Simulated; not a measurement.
# Al2S8P2, r2SCAN: a self-consistent calculation at fixed positions

Program: an electronic-structure code (development build), plane waves with its own PAW datasets. The cell is a known structure type with other elements put in, then strained and with its atoms displaced. It was generated, and needn't be a real material.

## Input

Lengths are in Å, energies in eV and positions fractional. Keys for the starting density, mixing and convergence are left out.

```yaml
crystal:
  lattice:
    - [5.437365, 3.546073, 0.046183]
    - [5.503496, -3.645179, 0.119722]
    - [0.109071, 0.060376, -6.282068]
  atoms:
    - { symbol: Al, position: [0.499305, 0.495942, 0.001569] }
    - { symbol: S, position: [0.884301, 0.378545, 0.851256] }
    - { symbol: S, position: [0.631777, 0.122539, 0.1457] }
    - { symbol: S, position: [0.361008, 0.846398, 0.807301] }
    - { symbol: S, position: [0.149537, 0.632975, 0.186226] }
    - { symbol: S, position: [0.676181, 0.603152, 0.296855] }
    - { symbol: S, position: [0.391479, 0.327641, 0.694177] }
    - { symbol: Al, position: [0.010158, 0.987152, 0.984434] }
    - { symbol: P, position: [0.564985, 0.040051, 0.844881] }
    - { symbol: P, position: [0.949886, 0.448324, 0.167629] }
    - { symbol: S, position: [0.122204, 0.13446, 0.304144] }
    - { symbol: S, position: [0.859429, 0.880366, 0.701964] }
kpoints:
  mp_grid: { grid: [3, 3, 3], shift: [0.5, 0.0, 0.0] }
magnetization:
  spin_polarized: false
scf:
  occupations: { method: fermi_dirac }
  lower_state_search: "off"
hamiltonian:
  pseudopotentials: { kind: paw }
  xc: r2scan
basis:
  ecutwfc: 500
```

## Result

- Free energy: -9852.9260 eV per cell, -821.0772 eV per atom (its zero depends on the PAW datasets)
- Energy extrapolated to zero smearing: -9852.9260 eV per cell
- Valence electrons: 64
- k-points at the start of the run: 14
- Spin: not polarised

Electrons near each atom are the smooth valence density's integral over a sphere (radii in Å: Al 1.40, S 1.32, P 1.39). The spheres may overlap, only waves up to 11 Å⁻¹ are summed, and the values aren't ionic charges.

| Atom | Electrons |
|---|---|
| Al 1 | 2.23 |
| S 2 | 5.46 |
| S 3 | 5.52 |
| S 4 | 5.45 |
| S 5 | 5.51 |
| S 6 | 5.73 |
| S 7 | 5.47 |
| Al 8 | 2.32 |
| P 9 | 5.55 |
| P 10 | 5.72 |
| S 11 | 5.39 |
| S 12 | 5.59 |

Long-wave Fourier components of the smooth valence density, as the integral over the cell of the density times exp(-iG·r), in electrons:

| h k l | d, Å | Re | Im |
|---|---|---|---|
| 0 0 1 | 6.282 | 11.2 | 0.13 |
| 0 1 0 | 6.060 | 0.20 | -3.01 |
| 1 0 0 | 5.958 | 0.90 | 3.39 |
| 1 1 0 | 5.470 | -2.49 | 0.17 |
| 0 1 -1 | 4.395 | 0.10 | -7.48 |
| 1 0 1 | 4.362 | 0.03 | -4.08 |
| 0 1 1 | 4.329 | -0.54 | 5.21 |
| 1 0 -1 | 4.285 | -0.23 | 7.73 |
| 1 1 1 | 4.130 | -3.20 | 0.40 |
| 1 1 -1 | 4.120 | 5.41 | 0.32 |
| 1 -1 0 | 3.595 | -3.28 | -0.96 |
| 1 2 0 | 3.277 | 1.03 | 6.28 |
| 2 1 0 | 3.228 | -0.03 | -6.36 |
| 1 -1 1 | 3.147 | -10.2 | 1.08 |

This state isn't known to be the ground state.
